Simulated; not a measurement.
# Au4Tl4Cl16, BLYP: a self-consistent calculation at fixed positions

Program: an electronic-structure code (development build), plane waves with its own PAW datasets. The cell is a crystal's, with a point defect. It was generated, and needn't be a real material. It carries a charge of -1 e.

## Input

Lengths are in Å, energies in eV and positions fractional. Keys for the starting density, mixing and convergence are left out.

```yaml
crystal:
  lattice:
    - [6.266217, 8.746281, 0.086961]
    - [6.25548, -2.907871, 0.096772]
    - [1.918466, 0.009841, -9.249556]
  atoms:
    - { symbol: Au, position: [0.019565, 0.486122, 0.496051] }
    - { symbol: Au, position: [0.512983, 0.003817, 0.484757] }
    - { symbol: Au, position: [0.255072, 0.231771, 0.991672] }
    - { symbol: Au, position: [0.745634, 0.771186, 0.002561] }
    - { symbol: Tl, position: [0.130198, 0.896116, 0.724495] }
    - { symbol: Tl, position: [0.614944, 0.386082, 0.765763] }
    - { symbol: Tl, position: [0.383583, 0.573483, 0.258339] }
    - { symbol: Cl, position: [0.896082, 0.092835, 0.253422] }
    - { symbol: Cl, position: [0.396461, 0.75152, 0.588574] }
    - { symbol: Cl, position: [0.913424, 0.264772, 0.551786] }
    - { symbol: Cl, position: [0.348672, 0.548739, 0.954972] }
    - { symbol: Cl, position: [0.824597, 0.067897, 0.91864] }
    - { symbol: Cl, position: [0.085829, 0.782769, 0.414709] }
    - { symbol: Cl, position: [0.59995, 0.258221, 0.463201] }
    - { symbol: Cl, position: [0.196583, 0.964777, 0.052444] }
    - { symbol: Cl, position: [0.657263, 0.475825, 0.071226] }
    - { symbol: Cl, position: [0.352226, 0.184242, 0.649569] }
    - { symbol: Cl, position: [0.862142, 0.652053, 0.625994] }
    - { symbol: Tl, position: [0.084037, 0.355939, 0.869932] }
    - { symbol: Cl, position: [0.568318, 0.877314, 0.884035] }
    - { symbol: Cl, position: [0.099777, 0.318314, 0.36092] }
    - { symbol: Cl, position: [0.633689, 0.845014, 0.351811] }
    - { symbol: Cl, position: [0.390352, 0.127808, 0.149808] }
    - { symbol: Cl, position: [0.933612, 0.629888, 0.115474] }
kpoints:
  mp_grid: { grid: [2, 3, 2], shift: [0.5, 0.5, 0.5] }
magnetization:
  spin_polarized: false
scf:
  occupations: { method: gaussian, width: 0.0841 }
  lower_state_search: "off"
hamiltonian:
  pseudopotentials: { kind: paw }
  xc: blyp
total_charge: -1
basis:
  ecutwfc: 420
```

## Result

- Free energy: -115941.6500 eV per cell, -4830.9021 eV per atom (its zero depends on the PAW datasets)
- Energy extrapolated to zero smearing: -115941.6192 eV per cell
- Valence electrons: 241
- k-points at the start of the run: 6
- Spin: not polarised

Electrons near each atom are the smooth valence density's integral over a sphere (radii in Å: Au 1.40, Tl 1.40, Cl 1.28). The spheres may overlap, only waves up to 11 Å⁻¹ are summed, and the values aren't ionic charges.

| Atom | Electrons |
|---|---|
| Au 1 | 18.95 |
| Au 2 | 18.39 |
| Au 3 | 18.66 |
| Au 4 | 17.93 |
| Tl 5 | 11.11 |
| Tl 6 | 11.12 |
| Tl 7 | 11.11 |
| Cl 8 | 6.07 |
| Cl 9 | 6.24 |
| Cl 10 | 6.55 |
| Cl 11 | 6.19 |
| Cl 12 | 6.20 |
| Cl 13 | 6.26 |
| Cl 14 | 6.41 |
| Cl 15 | 6.57 |
| Cl 16 | 6.19 |
| Cl 17 | 6.19 |
| Cl 18 | 6.33 |
| Tl 19 | 11.52 |
| Cl 20 | 6.26 |
| Cl 21 | 6.93 |
| Cl 22 | 6.55 |
| Cl 23 | 6.42 |
| Cl 24 | 6.18 |

Long-wave Fourier components of the smooth valence density, as the integral over the cell of the density times exp(-iG·r), in electrons:

| h k l | d, Å | Re | Im |
|---|---|---|---|
| 1 0 0 | 10.537 | -0.57 | -9.91 |
| 0 0 1 | 9.277 | 4.19 | 7.35 |
| 1 0 1 | 7.266 | -3.06 | 3.44 |
| 0 1 0 | 6.699 | -2.47 | -6.87 |
| 1 0 -1 | 6.695 | -2.93 | -6.63 |
| 1 1 0 | 6.147 | -47.5 | -3.89 |
| 0 1 1 | 5.874 | 7.73 | 0.32 |
| 1 1 1 | 5.636 | 5.38 | -0.12 |
| 2 0 0 | 5.269 | 11.4 | -12.7 |
| 1 -1 0 | 5.263 | 2.33 | 3.35 |
| 0 1 -1 | 5.075 | -6.93 | -1.23 |
| 2 0 1 | 4.752 | -48.8 | 0.23 |
| 1 -1 -1 | 4.741 | 50.3 | 2.59 |
| 1 1 -1 | 4.730 | -10.4 | -7.12 |

This state isn't known to be the ground state.
